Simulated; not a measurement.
# NbCrF6, PBE +U: a self-consistent calculation at fixed positions

Program: an electronic-structure code (development build), plane waves with its own PAW datasets. The cell is strained, with displaced atoms. It was generated, and needn't be a real material.

## Input

Lengths are in Å, energies in eV and positions fractional. Keys for the starting density, mixing and convergence are left out.

```yaml
crystal:
  lattice:
    - [0.065404, 5.597698, -0.027028]
    - [5.648509, 0.065404, -0.061773]
    - [2.904081, 2.85217, -4.195329]
  atoms:
    - { symbol: Nb, position: [0.012042, 0.996346, 0.989585], spin: 1.0 }
    - { symbol: Cr, position: [0.498936, 0.500854, 0.003595], spin: -3.0 }
    - { symbol: F, position: [0.251986, 0.251302, 0.992888] }
    - { symbol: F, position: [0.251157, 0.757745, 0.00058] }
    - { symbol: F, position: [0.746936, 0.755047, 0.008369] }
    - { symbol: F, position: [0.758834, 0.243562, 0.009592] }
    - { symbol: F, position: [0.222083, 0.223188, 0.56868] }
    - { symbol: F, position: [0.774348, 0.793031, 0.426536] }
kpoints:
  mp_grid: { grid: [4, 4, 4], shift: [0.0, 0.0, 0.0] }
magnetization:
  spin_polarized: true
scf:
  occupations: { method: tetrahedron }
hamiltonian:
  pseudopotentials: { kind: paw }
  xc: pbe
  hubbard:
    projectors: all-electron-ortho-atomic
    sites:
      - { species: Cr, l: d, u_eff: 6.7 }
      - { species: Nb, l: d, u_eff: 1.18 }
basis:
  ecutwfc: 420
```

## Result

- Free energy: -12781.4932 eV per cell, -1597.6866 eV per atom (its zero depends on the PAW datasets)
- Valence electrons: 69
- k-points at the start of the run: 36
- Spin: collinear
- Total spin moment of the cell: about -3.0 μB

Electrons near each atom are the smooth valence density's integral over a sphere (radii in Å: Nb 1.40, Cr 1.40, F 0.96). The spheres may overlap, only waves up to 11 Å⁻¹ are summed, and the values aren't ionic charges. The spin moments are the program's own, from other spheres that don't overlap.

| Atom | Electrons | Spin moment, μB |
|---|---|---|
| Nb 1 | 12.84 | 0.36 |
| Cr 2 | 13.11 | -3.12 |
| F 3 | 6.77 | 0.02 |
| F 4 | 6.84 | 0.04 |
| F 5 | 6.79 | 0.03 |
| F 6 | 6.79 | 0.03 |
| F 7 | 6.86 | -0.02 |
| F 8 | 6.81 | -0.02 |

Long-wave Fourier components of the smooth valence density, as its integral over the cell times exp(-iG·r), in electrons:

| h k l | d, Å | Re | Im |
|---|---|---|---|
| 0 1 1 | 4.717 | 1.83 | 0.92 |
| 1 0 1 | 4.660 | 2.63 | 0.12 |
| 0 1 0 | 4.621 | 1.46 | 0.11 |
| 1 0 0 | 4.620 | 0.12 | -0.70 |
| 0 0 1 | 4.150 | 33.3 | -0.31 |
| 1 1 1 | 4.021 | 31.4 | -1.00 |
| 1 -1 0 | 3.930 | 31.1 | 0.70 |
| 1 1 2 | 2.921 | 6.15 | -0.61 |
| 1 -1 -1 | 2.866 | 5.41 | -0.96 |
| 1 1 0 | 2.856 | 5.45 | -0.13 |
| 1 -1 1 | 2.841 | 6.03 | -0.19 |
| 0 2 1 | 2.823 | 4.54 | 0.38 |
| 2 0 1 | 2.798 | 4.48 | 0.75 |
| 0 1 2 | 2.506 | -7.92 | 1.40 |

This state isn't known to be the ground state.
